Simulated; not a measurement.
# RhCs2F6, r2SCAN: a self-consistent calculation at fixed positions

Program: an electronic-structure code (development build), plane waves with its own PAW datasets. The cell is a known structure type with other elements put in, at an estimated volume. It was generated, and needn't be a real material.

## Input

Lengths are in Å, energies in eV and positions fractional. Keys for the starting density, mixing and convergence are left out.

```yaml
crystal:
  lattice:
    - [6.328108, 0.0, 0.0]
    - [-3.164054, 5.480305, 0.0]
    - [0.0, 0.0, 5.077409]
  atoms:
    - { symbol: Rh, position: [0.0, 0.0, 0.5] }
    - { symbol: Cs, position: [0.6667, 0.3333, 0.19957] }
    - { symbol: Cs, position: [0.3333, 0.6667, 0.80043] }
    - { symbol: F, position: [0.1497, 0.2995, 0.2862] }
    - { symbol: F, position: [0.7005, 0.8502, 0.2862] }
    - { symbol: F, position: [0.1498, 0.8503, 0.2862] }
    - { symbol: F, position: [0.2995, 0.1497, 0.7138] }
    - { symbol: F, position: [0.8502, 0.7005, 0.7138] }
    - { symbol: F, position: [0.8503, 0.1498, 0.7138] }
kpoints:
  mp_grid: { grid: [4, 4, 4], shift: [0.0, 0.0, 0.5] }
magnetization:
  spin_polarized: false
scf:
  occupations: { method: fermi_dirac }
  lower_state_search: "off"
hamiltonian:
  pseudopotentials: { kind: paw }
  xc: r2scan
basis:
  ecutwfc: 500
```

## Result

- Free energy: -22650.2971 eV per cell, -2516.6997 eV per atom (its zero depends on the PAW datasets)
- Energy extrapolated to zero smearing: -22650.1654 eV per cell
- Valence electrons: 77
- k-points at the start of the run: 20
- Spin: not polarised

Electrons near each atom are the smooth valence density's integral over a sphere (radii in Å: Rh 1.40, Cs 1.40, F 0.96). The spheres may overlap, only waves up to 11 Å⁻¹ are summed, and the values aren't ionic charges.

| Atom | Electrons |
|---|---|
| Rh 1 | 16.54 |
| Cs 2 | 6.68 |
| Cs 3 | 6.68 |
| F 4 | 6.69 |
| F 5 | 6.69 |
| F 6 | 6.69 |
| F 7 | 6.69 |
| F 8 | 6.69 |
| F 9 | 6.69 |

Long-wave Fourier components of the smooth valence density, as the integral over the cell of the density times exp(-iG·r), in electrons:

| h k l | d, Å | Re | Im |
|---|---|---|---|
| 0 1 0 | 5.480 | 19.5 | 0.00 |
| 1 0 0 | 5.480 | 19.5 | 0.00 |
| 1 -1 0 | 5.480 | 19.5 | 0.00 |
| 0 0 1 | 5.077 | -19.0 | 0.00 |
| 0 1 1 | 3.725 | -14.9 | 0.00 |
| 0 1 -1 | 3.725 | -16.4 | 0.00 |
| 1 0 1 | 3.725 | -16.4 | 0.00 |
| 1 0 -1 | 3.725 | -14.9 | 0.00 |
| 1 -1 1 | 3.725 | -14.9 | 0.00 |
| 1 -1 -1 | 3.725 | -16.4 | 0.00 |
| 1 1 0 | 3.164 | 7.26 | -0.01 |
| 2 -1 0 | 3.164 | 7.26 | 0.01 |
| 1 -2 0 | 3.164 | 7.26 | -0.01 |
| 0 2 0 | 2.740 | -7.65 | 0.00 |

This state isn't known to be the ground state.
